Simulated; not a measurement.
# Sb4Br8, r2SCAN: a self-consistent calculation at fixed positions

Program: an electronic-structure code (development build), plane waves with its own PAW datasets. The cell is a known structure type with other elements put in, at an estimated volume. It was generated, and needn't be a real material.

## Input

Lengths are in Å, energies in eV and positions fractional. Keys for the starting density, mixing and convergence are left out.

```yaml
crystal:
  lattice:
    - [9.449635, 0.0, 0.0]
    - [0.0, 8.054052, 0.0]
    - [0.0, 0.0, 4.758759]
  atoms:
    - { symbol: Sb, position: [0.087, 0.265, 0.25] }
    - { symbol: Sb, position: [0.913, 0.735, 0.75] }
    - { symbol: Sb, position: [0.587, 0.235, 0.75] }
    - { symbol: Sb, position: [0.413, 0.765, 0.25] }
    - { symbol: Br, position: [0.07, 0.86, 0.25] }
    - { symbol: Br, position: [0.93, 0.14, 0.75] }
    - { symbol: Br, position: [0.57, 0.64, 0.75] }
    - { symbol: Br, position: [0.43, 0.36, 0.25] }
    - { symbol: Br, position: [0.83, 0.48, 0.25] }
    - { symbol: Br, position: [0.17, 0.52, 0.75] }
    - { symbol: Br, position: [0.33, 0.02, 0.75] }
    - { symbol: Br, position: [0.67, 0.98, 0.25] }
kpoints:
  mp_grid: { grid: [2, 3, 4], shift: [0.5, 0.5, 0.0] }
magnetization:
  spin_polarized: false
scf:
  occupations: { method: fermi_dirac, width: 0.0173 }
  lower_state_search: "off"
hamiltonian:
  pseudopotentials: { kind: paw }
  xc: r2scan
basis:
  ecutwfc: 500
```

## Result

- Free energy: -48340.6601 eV per cell, -4028.3883 eV per atom (its zero depends on the PAW datasets)
- Energy extrapolated to zero smearing: -48340.6544 eV per cell
- Valence electrons: 116
- k-points at the start of the run: 6
- Spin: not polarised

Electrons near each atom are the smooth valence density's integral over a sphere (radii in Å: Sb 1.40, Br 1.40). The spheres may overlap, only waves up to 11 Å⁻¹ are summed, and the values aren't ionic charges.

| Atom | Electrons |
|---|---|
| Sb 1 | 12.68 |
| Sb 2 | 12.68 |
| Sb 3 | 12.68 |
| Sb 4 | 12.68 |
| Br 5 | 6.01 |
| Br 6 | 6.01 |
| Br 7 | 6.01 |
| Br 8 | 6.01 |
| Br 9 | 5.99 |
| Br 10 | 5.99 |
| Br 11 | 5.99 |
| Br 12 | 5.99 |

Long-wave Fourier components of the smooth valence density, as its integral over the cell times exp(-iG·r), in electrons:

| h k l | d, Å | Re | Im |
|---|---|---|---|
| 1 1 0 | 6.130 | -1.89 | 0.00 |
| 1 -1 0 | 6.130 | -1.89 | 0.00 |
| 2 0 0 | 4.725 | 23.2 | 0.00 |
| 1 0 1 | 4.250 | -14.7 | 0.00 |
| 1 0 -1 | 4.250 | 14.7 | 0.00 |
| 2 1 0 | 4.075 | -25.8 | 0.00 |
| 2 -1 0 | 4.075 | 25.8 | 0.00 |
| 0 2 0 | 4.027 | -28.4 | 0.00 |
| 1 1 1 | 3.759 | -24.7 | 0.00 |
| 1 1 -1 | 3.759 | 24.7 | 0.00 |
| 1 -1 1 | 3.759 | 24.7 | 0.00 |
| 1 -1 -1 | 3.759 | -24.7 | 0.00 |
| 1 2 0 | 3.705 | 7.02 | 0.00 |
| 1 -2 0 | 3.705 | -7.02 | 0.00 |

This state isn't known to be the ground state.
